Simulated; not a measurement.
# NiSbMn, PBE: a self-consistent calculation at fixed positions

Program: an electronic-structure code (development build), plane waves with its own PAW datasets. The cell is a known structure type with other elements put in, at an estimated volume, with no exact symmetry. It was generated, and needn't be a real material.

## Input

Lengths are in Å, energies in eV and positions fractional. Keys for the starting density, mixing and convergence are left out.

```yaml
crystal:
  lattice:
    - [-0.00506, 2.843791, 2.92553]
    - [2.909523, -0.015382, 2.935852]
    - [2.935646, 2.880236, -0.041505]
  atoms:
    - { symbol: Ni, position: [0.277264, 0.238806, 0.320769], spin: 1.55, spin_axis: [0.10235, 0.64311, 0.7589] }
    - { symbol: Sb, position: [0.560455, 0.491892, 0.442726] }
    - { symbol: Mn, position: [0.962855, 0.057897, 0.93873], spin: 3.49, spin_axis: [-0.9107, -0.30885, -0.2743] }
kpoints:
  mp_grid: { grid: [5, 5, 5], shift: [0.5, 0.0, 0.0] }
magnetization:
  noncollinear: true
  spin_orbit: false
scf:
  occupations: { method: methfessel_paxton, width: 0.0649 }
hamiltonian:
  pseudopotentials: { kind: paw }
  xc: pbe
basis:
  ecutwfc: 420
```

## Result

The moments were held by a constraint that the input above leaves out: spin_locking {"lock_directions": true}.

- Free energy: -16222.0816 eV per cell, -5407.3605 eV per atom (its zero depends on the PAW datasets)
- Energy extrapolated to zero smearing: -16222.0816 eV per cell
- Valence electrons: 48
- k-points at the start of the run: 63
- Spin: spinor wavefunctions
- Total spin moment of the cell: about (-3.5, -1.2, -1.1) μB

Electrons near each atom are the smooth valence density's integral over a sphere (radii in Å: Ni 1.38, Sb 1.40, Mn 1.40). The spheres may overlap, only waves up to 11 Å⁻¹ are summed, and the values aren't ionic charges. The spin moments are the program's own, under a smooth weight round each atom that overlaps its neighbours', so an atom can show some of a neighbour's spin and they needn't add up to the total.

| Atom | Electrons | Spin moment (x, y, z), μB |
|---|---|---|
| Ni 1 | 18.37 | -0.09, -0.03, -0.03 |
| Sb 2 | 13.48 | 0.00, 0.00, 0.00 |
| Mn 3 | 14.53 | -3.12, -1.06, -0.94 |

Long-wave Fourier components of the smooth valence density, as its integral over the cell times exp(-iG·r), in electrons:

| h k l | d, Å | Re | Im |
|---|---|---|---|
| 0 0 1 | 3.406 | -5.12 | -12.3 |
| 0 1 0 | 3.366 | 1.66 | -18.8 |
| 1 0 0 | 3.349 | -0.71 | -7.96 |
| 1 1 1 | 3.342 | 8.51 | 14.7 |
| 1 1 0 | 2.951 | 4.98 | -2.79 |
| 0 1 1 | 2.925 | 5.63 | 8.64 |
| 1 0 1 | 2.869 | 5.84 | 13.5 |
| 1 0 -1 | 2.088 | 22.7 | -2.39 |
| 0 1 -1 | 2.076 | 20.9 | -1.85 |
| 1 2 1 | 2.067 | 23.3 | -5.28 |
| 1 1 2 | 2.056 | 17.6 | -2.03 |
| 1 -1 0 | 2.041 | 22.1 | -0.72 |
| 2 1 1 | 2.039 | 20.3 | -5.40 |
| 1 1 -1 | 1.789 | 5.04 | -8.89 |
